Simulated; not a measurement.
# Tl3SbSe4, a composed functional: a self-consistent calculation at fixed positions

Program: an electronic-structure code (development build), plane waves with its own PAW datasets. The cell is a known structure type with other elements put in, at an estimated volume. It was generated, and needn't be a real material.

## Input

Lengths are in Å, energies in eV and positions fractional. Keys for the starting density, mixing and convergence are left out.

```yaml
crystal:
  lattice:
    - [0.0, 6.192436, 0.0]
    - [6.192436, 0.0, 0.0]
    - [3.096218, 3.096218, -6.169574]
  atoms:
    - { symbol: Tl, position: [0.5, 0.5, 0.0] }
    - { symbol: Sb, position: [0.0, 0.0, 0.0] }
    - { symbol: Se, position: [0.61081, 0.61081, 0.26258] }
    - { symbol: Se, position: [0.38919, 0.87339, 0.73742] }
    - { symbol: Se, position: [0.12661, 0.12661, 0.26258] }
    - { symbol: Se, position: [0.87339, 0.38919, 0.73742] }
    - { symbol: Tl, position: [0.75, 0.25, 0.5] }
    - { symbol: Tl, position: [0.25, 0.75, 0.5] }
kpoints:
  mp_grid: { grid: [3, 3, 3], shift: [0.0, 0.0, 0.5] }
magnetization:
  spin_polarized: false
scf:
  occupations: { method: fermi_dirac, width: 0.0131 }
  lower_state_search: "off"
hamiltonian:
  pseudopotentials: { kind: paw }
  xc: { exchange: { b88: 0.79, slater: 0.21 }, correlation: vwn5 }
basis:
  ecutwfc: 420
```

## Result

- Free energy: -62952.7755 eV per cell, -7869.0969 eV per atom (its zero depends on the PAW datasets)
- Energy extrapolated to zero smearing: -62952.7741 eV per cell
- Valence electrons: 118
- k-points at the start of the run: 6
- Spin: not polarised

Electrons near each atom are the smooth valence density's integral over a sphere (radii in Å: Tl 1.40, Sb 1.40, Se 1.40). The spheres may overlap, only waves up to 11 Å⁻¹ are summed, and the values aren't ionic charges.

| Atom | Electrons |
|---|---|
| Tl 1 | 11.41 |
| Sb 2 | 12.94 |
| Se 3 | 15.14 |
| Se 4 | 15.14 |
| Se 5 | 15.14 |
| Se 6 | 15.14 |
| Tl 7 | 11.44 |
| Tl 8 | 11.44 |

Long-wave Fourier components of the smooth valence density, as its integral over the cell times exp(-iG·r), in electrons:

| h k l | d, Å | Re | Im |
|---|---|---|---|
| 0 0 1 | 6.170 | -2.66 | 0.00 |
| 1 1 1 | 4.379 | 2.07 | 0.00 |
| 1 -1 0 | 4.379 | 2.07 | 0.00 |
| 1 1 0 | 3.571 | 34.5 | -48.1 |
| 1 1 2 | 3.571 | 34.5 | 48.1 |
| 1 -1 1 | 3.571 | 34.5 | -48.1 |
| 1 -1 -1 | 3.571 | 34.5 | 48.1 |
| 0 1 2 | 3.426 | 3.71 | 0.00 |
| 0 1 -1 | 3.426 | 3.71 | 0.00 |
| 1 0 2 | 3.426 | 3.71 | 0.00 |
| 1 0 -1 | 3.426 | 3.71 | 0.00 |
| 0 2 1 | 3.096 | -13.7 | 0.00 |
| 2 0 1 | 3.096 | -13.7 | 0.00 |
| 0 0 2 | 3.085 | -13.4 | 0.00 |

This state isn't known to be the ground state.
